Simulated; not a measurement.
# AlSiC, PBEsol: a self-consistent calculation at fixed positions

Program: an electronic-structure code (development build), plane waves with its own PAW datasets. The cell is a known structure type with other elements put in, then strained and with its atoms displaced. It was generated, and needn't be a real material.

## Input

Lengths are in Å, energies in eV and positions fractional. Keys for the starting density, mixing and convergence are left out.

```yaml
crystal:
  lattice:
    - [0.046308, 2.465088, 2.380143]
    - [2.387541, -0.016187, 2.442638]
    - [2.345904, 2.485947, 0.02545]
  atoms:
    - { symbol: Al, position: [0.338902, 0.208018, 0.266065] }
    - { symbol: Si, position: [0.005721, 0.102971, 0.984364] }
    - { symbol: C, position: [0.627792, 0.804456, 0.743984] }
kpoints:
  mp_grid: { grid: [7, 6, 6], shift: [0.0, 0.5, 0.5] }
magnetization:
  spin_polarized: false
scf:
  occupations: { method: fermi_dirac, width: 0.0439 }
  lower_state_search: "off"
hamiltonian:
  pseudopotentials: { kind: paw }
  xc: pbesol
basis:
  ecutwfc: 420
```

## Result

- Free energy: -1383.5418 eV per cell, -461.1806 eV per atom (its zero depends on the PAW datasets)
- Energy extrapolated to zero smearing: -1383.5367 eV per cell
- Valence electrons: 11
- k-points at the start of the run: 126
- Spin: not polarised

Electrons near each atom are the smooth valence density's integral over a sphere (radii in Å: Al 1.40, Si 1.40, C 1.06). The spheres may overlap, only waves up to 11 Å⁻¹ are summed, and the values aren't ionic charges.

| Atom | Electrons |
|---|---|
| Al 1 | 3.97 |
| Si 2 | 5.27 |
| C 3 | 4.08 |

Long-wave Fourier components of the smooth valence density, as its integral over the cell times exp(-iG·r), in electrons:

| h k l | d, Å | Re | Im |
|---|---|---|---|
| 0 1 0 | 2.826 | 1.70 | 0.95 |
| 1 1 1 | 2.802 | 1.91 | -2.05 |
| 0 0 1 | 2.758 | 0.81 | 1.85 |
| 1 0 0 | 2.728 | -0.81 | 1.23 |
| 1 0 1 | 2.483 | -0.77 | -1.19 |
| 1 1 0 | 2.397 | -1.35 | -1.06 |
| 0 1 1 | 2.342 | -1.35 | 0.25 |
| 0 1 -1 | 1.738 | 0.59 | -0.33 |
| 2 1 1 | 1.712 | -0.18 | 1.03 |
| 1 2 1 | 1.707 | 0.67 | 0.21 |
| 1 1 2 | 1.706 | 0.35 | 0.57 |
| 1 -1 0 | 1.702 | 0.01 | 0.77 |
| 1 0 -1 | 1.645 | 0.01 | 0.59 |
| 1 -1 1 | 1.495 | -0.39 | 0.11 |

This state isn't known to be the ground state.
